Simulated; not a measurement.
# Eu4Ge2S8, LDA: a self-consistent calculation at fixed positions

Program: an electronic-structure code (development build), plane waves with its own PAW datasets. The cell matches entry 1526772 of the Crystallography Open Database, at 1.000 times its volume per atom.

## Input

Lengths are in Å, energies in eV and positions fractional. Keys for the starting density, mixing and convergence are left out.

```yaml
crystal:
  lattice:
    - [6.64371651, 0.0, 0.0]
    - [0.0, 6.67471985, 0.0]
    - [-2.54819482, 0.0, 7.75495635]
  atoms:
    - { symbol: Eu, position: [0.7681, 0.25, 0.5681] }
    - { symbol: Eu, position: [0.2319, 0.75, 0.4319] }
    - { symbol: Eu, position: [0.7182, 0.25, 0.0516] }
    - { symbol: Eu, position: [0.2818, 0.75, 0.9484] }
    - { symbol: Ge, position: [0.2738, 0.75, 0.2008] }
    - { symbol: Ge, position: [0.7262, 0.25, 0.7992] }
    - { symbol: S, position: [0.0996, 0.25, 0.9245] }
    - { symbol: S, position: [0.9004, 0.75, 0.0755] }
    - { symbol: S, position: [0.4949, 0.9961, 0.261] }
    - { symbol: S, position: [0.5051, 0.4961, 0.739] }
    - { symbol: S, position: [0.5051, 0.0039, 0.739] }
    - { symbol: S, position: [0.4949, 0.5039, 0.261] }
    - { symbol: S, position: [0.0789, 0.25, 0.3734] }
    - { symbol: S, position: [0.9211, 0.75, 0.6266] }
kpoints:
  mp_grid: { grid: [3, 3, 3], shift: [0.5, 0.0, 0.5] }
magnetization:
  spin_polarized: false
scf:
  occupations: { method: fermi_dirac }
  lower_state_search: "off"
hamiltonian:
  pseudopotentials: { kind: paw }
  xc: lda
basis:
  ecutwfc: 420
```

## Result

- Free energy: -49620.4721 eV per cell, -3544.3194 eV per atom (its zero depends on the PAW datasets)
- Energy extrapolated to zero smearing: -49618.8829 eV per cell
- Valence electrons: 144
- k-points at the start of the run: 10
- Spin: not polarised

Electrons near each atom are the smooth valence density's integral over a sphere (radii in Å: Eu 1.40, Ge 1.40, S 1.32). The spheres may overlap, only waves up to 11 Å⁻¹ are summed, and the values aren't ionic charges.

| Atom | Electrons |
|---|---|
| Eu 1 | 15.25 |
| Eu 2 | 15.25 |
| Eu 3 | 15.13 |
| Eu 4 | 15.13 |
| Ge 5 | 15.15 |
| Ge 6 | 15.15 |
| S 7 | 5.13 |
| S 8 | 5.13 |
| S 9 | 5.33 |
| S 10 | 5.33 |
| S 11 | 5.33 |
| S 12 | 5.33 |
| S 13 | 5.06 |
| S 14 | 5.06 |

Long-wave Fourier components of the smooth valence density, as its integral over the cell times exp(-iG·r), in electrons:

| h k l | d, Å | Re | Im |
|---|---|---|---|
| 0 0 1 | 7.755 | 9.58 | 0.00 |
| 1 0 0 | 6.312 | -8.99 | 0.00 |
| 1 0 -1 | 5.875 | 20.7 | 0.00 |
| 0 1 1 | 5.059 | 23.6 | 0.00 |
| 0 1 -1 | 5.059 | -23.6 | 0.00 |
| 1 1 0 | 4.586 | 64.2 | 0.00 |
| 1 -1 0 | 4.586 | -64.2 | 0.00 |
| 1 1 -1 | 4.410 | 9.35 | 0.00 |
| 1 -1 -1 | 4.410 | -9.35 | 0.00 |
| 1 0 1 | 4.284 | -31.5 | 0.00 |
| 1 0 -2 | 3.889 | -6.97 | 0.00 |
| 0 0 2 | 3.877 | 5.21 | 0.00 |
| 1 1 1 | 3.605 | 3.01 | 0.00 |
| 1 -1 1 | 3.605 | -3.01 | 0.00 |

This state isn't known to be the ground state.
